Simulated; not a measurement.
# MgCdF5, r2SCAN: a self-consistent calculation at fixed positions

Program: an electronic-structure code (development build), plane waves with its own PAW datasets. The cell is a known structure type with other elements put in, at an estimated volume. It was generated, and needn't be a real material.

## Input

Lengths are in Å, energies in eV and positions fractional. Keys for the starting density, mixing and convergence are left out.

```yaml
crystal:
  lattice:
    - [0.0, 0.0, 3.696763]
    - [3.791713, -3.194367, 1.848382]
    - [3.791713, 3.194367, -1.848382]
  atoms:
    - { symbol: Mg, position: [0.0, 0.0, 0.0] }
    - { symbol: Cd, position: [0.0, 0.5, 0.5] }
    - { symbol: F, position: [0.0, 0.74, 0.74] }
    - { symbol: F, position: [0.0, 0.26, 0.26] }
    - { symbol: F, position: [0.5, 0.5, 0.5] }
    - { symbol: F, position: [0.71, 0.79, 0.21] }
    - { symbol: F, position: [0.29, 0.21, 0.79] }
kpoints:
  mp_grid: { grid: [6, 4, 4], shift: [0.5, 0.5, 0.5] }
magnetization:
  spin_polarized: false
scf:
  occupations: { method: fermi_dirac }
  lower_state_search: "off"
hamiltonian:
  pseudopotentials: { kind: paw }
  xc: r2scan
basis:
  ecutwfc: 500
```

## Result

- Free energy: -14242.3870 eV per cell, -2034.6267 eV per atom (its zero depends on the PAW datasets)
- Energy extrapolated to zero smearing: -14242.3484 eV per cell
- Valence electrons: 65
- k-points at the start of the run: 30
- Spin: not polarised

Electrons near each atom are the smooth valence density's integral over a sphere (radii in Å: Mg 1.40, Cd 1.40, F 0.96). The spheres may overlap, only waves up to 11 Å⁻¹ are summed, and the values aren't ionic charges.

| Atom | Electrons |
|---|---|
| Mg 1 | 9.07 |
| Cd 2 | 20.91 |
| F 3 | 6.85 |
| F 4 | 6.85 |
| F 5 | 6.89 |
| F 6 | 6.82 |
| F 7 | 6.82 |

Long-wave Fourier components of the smooth valence density, as its integral over the cell times exp(-iG·r), in electrons:

| h k l | d, Å | Re | Im |
|---|---|---|---|
| 0 0 1 | 4.886 | -12.4 | 0.00 |
| 0 1 0 | 4.886 | -12.4 | 0.00 |
| 0 1 1 | 3.792 | 28.7 | 0.00 |
| 1 0 -1 | 3.323 | -13.5 | 0.00 |
| 1 1 0 | 3.323 | -13.5 | 0.00 |
| 1 1 -1 | 3.200 | 24.0 | 0.00 |
| 1 0 0 | 3.200 | 24.0 | 0.00 |
| 0 1 -1 | 3.194 | 28.2 | 0.00 |
| 1 2 0 | 2.445 | 1.05 | 0.00 |
| 1 0 -2 | 2.445 | 1.05 | 0.00 |
| 1 1 1 | 2.445 | 1.05 | 0.00 |
| 1 -1 -1 | 2.445 | 1.05 | 0.00 |
| 0 0 2 | 2.443 | 4.63 | 0.00 |
| 0 2 0 | 2.443 | 4.63 | 0.00 |

This state isn't known to be the ground state.
